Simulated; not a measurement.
# V2Te2, PBE: a self-consistent calculation at fixed positions

Program: an electronic-structure code (development build), plane waves with its own PAW datasets. The cell is strained, with displaced atoms. It was generated, and needn't be a real material.

## Input

Lengths are in Å, energies in eV and positions fractional. Keys for the starting density, mixing and convergence are left out.

```yaml
crystal:
  lattice:
    - [1.955695, 3.419311, -0.016576]
    - [-1.933141, 3.40629, 0.009134]
    - [-0.039954, -0.006677, 6.037537]
  atoms:
    - { symbol: V, position: [0.980174, 0.944018, 0.023679] }
    - { symbol: V, position: [0.110376, 0.992912, 0.498197] }
    - { symbol: Te, position: [0.380301, 0.281982, 0.217447] }
    - { symbol: Te, position: [0.709638, 0.63978, 0.738378] }
kpoints:
  mp_grid: { grid: [5, 5, 3], shift: [0.0, 0.0, 0.5] }
magnetization:
  spin_polarized: false
scf:
  occupations: { method: fermi_dirac }
  lower_state_search: "off"
hamiltonian:
  pseudopotentials: { kind: paw }
  xc: pbe
basis:
  ecutwfc: 420
```

## Result

- Free energy: -19783.6030 eV per cell, -4945.9008 eV per atom (its zero depends on the PAW datasets)
- Energy extrapolated to zero smearing: -19783.4777 eV per cell
- Valence electrons: 58
- k-points at the start of the run: 38
- Spin: not polarised

Electrons near each atom are the smooth valence density's integral over a sphere (radii in Å: V 1.40, Te 1.40). The spheres may overlap, only waves up to 11 Å⁻¹ are summed, and the values aren't ionic charges.

| Atom | Electrons |
|---|---|
| V 1 | 12.47 |
| V 2 | 12.24 |
| Te 3 | 14.47 |
| Te 4 | 14.34 |

Long-wave Fourier components of the smooth valence density, as the integral over the cell of the density times exp(-iG·r), in electrons:

| h k l | d, Å | Re | Im |
|---|---|---|---|
| 0 0 1 | 6.037 | 1.67 | -1.59 |
| 1 1 0 | 3.413 | 3.78 | -0.88 |
| 1 0 0 | 3.388 | 5.82 | -1.72 |
| 0 1 0 | 3.369 | 8.92 | 1.36 |
| 0 0 2 | 3.019 | -1.68 | -7.52 |
| 1 1 -1 | 2.974 | -15.7 | 12.9 |
| 1 0 -1 | 2.971 | 15.7 | 1.49 |
| 1 1 1 | 2.968 | 15.9 | 9.24 |
| 0 1 1 | 2.955 | -16.0 | -5.24 |
| 1 0 1 | 2.939 | -14.3 | 7.39 |
| 0 1 -1 | 2.929 | 14.9 | 5.45 |
| 1 0 -2 | 2.268 | 18.2 | -6.27 |
| 1 1 -2 | 2.263 | 15.6 | -1.27 |
| 0 1 2 | 2.260 | 16.7 | 2.95 |

This state isn't known to be the ground state.
